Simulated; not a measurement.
# Se8La4Cu4, PBE: a self-consistent calculation at fixed positions

Program: an electronic-structure code (development build), plane waves with its own PAW datasets. The cell is strained, with displaced atoms. It was generated, and needn't be a real material.

## Input

Lengths are in Å, energies in eV and positions fractional. Keys for the starting density, mixing and convergence are left out.

```yaml
crystal:
  lattice:
    - [6.616934, -0.012946, -0.064865]
    - [-0.014405, 7.319609, 0.053043]
    - [-0.99007, 0.051773, 6.974864]
  atoms:
    - { symbol: Se, position: [0.589486, 0.286655, 0.003461] }
    - { symbol: Se, position: [0.404954, 0.773291, 0.496653] }
    - { symbol: Se, position: [0.431998, 0.721703, 0.003924] }
    - { symbol: Se, position: [0.591222, 0.23049, 0.494421] }
    - { symbol: La, position: [0.313894, 0.045325, 0.203536] }
    - { symbol: La, position: [0.689856, 0.549659, 0.301484] }
    - { symbol: La, position: [0.698398, 0.951692, 0.807159] }
    - { symbol: La, position: [0.306623, 0.458447, 0.69143] }
    - { symbol: Se, position: [0.106338, 0.395454, 0.279695] }
    - { symbol: Se, position: [0.894729, 0.882857, 0.223396] }
    - { symbol: Se, position: [0.899168, 0.615028, 0.715921] }
    - { symbol: Se, position: [0.108487, 0.118077, 0.783669] }
    - { symbol: Cu, position: [0.066579, 0.664569, 0.051884] }
    - { symbol: Cu, position: [0.926899, 0.161048, 0.456284] }
    - { symbol: Cu, position: [0.922668, 0.336449, 0.944752] }
    - { symbol: Cu, position: [0.082165, 0.845972, 0.55551] }
kpoints:
  mp_grid: { grid: [3, 3, 3], shift: [0.5, 0.5, 0.0] }
magnetization:
  spin_polarized: false
scf:
  occupations: { method: methfessel_paxton, width: 0.0395 }
  lower_state_search: "off"
hamiltonian:
  pseudopotentials: { kind: paw }
  xc: pbe
basis:
  ecutwfc: 420
```

## Result

- Free energy: -95273.6116 eV per cell, -5954.6007 eV per atom (its zero depends on the PAW datasets)
- Energy extrapolated to zero smearing: -95273.6116 eV per cell
- Valence electrons: 248
- k-points at the start of the run: 14
- Spin: not polarised

Electrons near each atom are the smooth valence density's integral over a sphere (radii in Å: Se 1.40, La 1.40, Cu 1.40). The spheres may overlap, only waves up to 11 Å⁻¹ are summed, and the values aren't ionic charges.

| Atom | Electrons |
|---|---|
| Se 1 | 15.28 |
| Se 2 | 15.33 |
| Se 3 | 15.26 |
| Se 4 | 15.30 |
| La 5 | 8.25 |
| La 6 | 8.33 |
| La 7 | 8.24 |
| La 8 | 8.29 |
| Se 9 | 15.21 |
| Se 10 | 15.23 |
| Se 11 | 15.24 |
| Se 12 | 15.23 |
| Cu 13 | 18.64 |
| Cu 14 | 18.69 |
| Cu 15 | 18.70 |
| Cu 16 | 18.75 |

Long-wave Fourier components of the smooth valence density, as the integral over the cell of the density times exp(-iG·r), in electrons:

| h k l | d, Å | Re | Im |
|---|---|---|---|
| 0 1 0 | 7.319 | -1.80 | 1.02 |
| 0 0 1 | 6.964 | -0.91 | -0.43 |
| 1 0 0 | 6.542 | 47.3 | 1.18 |
| 1 0 -1 | 5.172 | -1.66 | 0.77 |
| 0 1 1 | 5.082 | -24.7 | 1.41 |
| 0 1 -1 | 5.009 | -28.1 | -0.58 |
| 1 -1 0 | 4.882 | -22.5 | -1.12 |
| 1 1 0 | 4.873 | 25.8 | -1.69 |
| 1 0 1 | 4.447 | -0.58 | 6.41 |
| 1 -1 -1 | 4.248 | -21.6 | -0.87 |
| 1 1 -1 | 4.200 | -30.6 | -1.85 |
| 1 1 1 | 3.814 | -10.7 | 0.45 |
| 1 -1 1 | 3.787 | -8.33 | 0.43 |
| 0 2 0 | 3.659 | -48.7 | 1.78 |

This state isn't known to be the ground state.
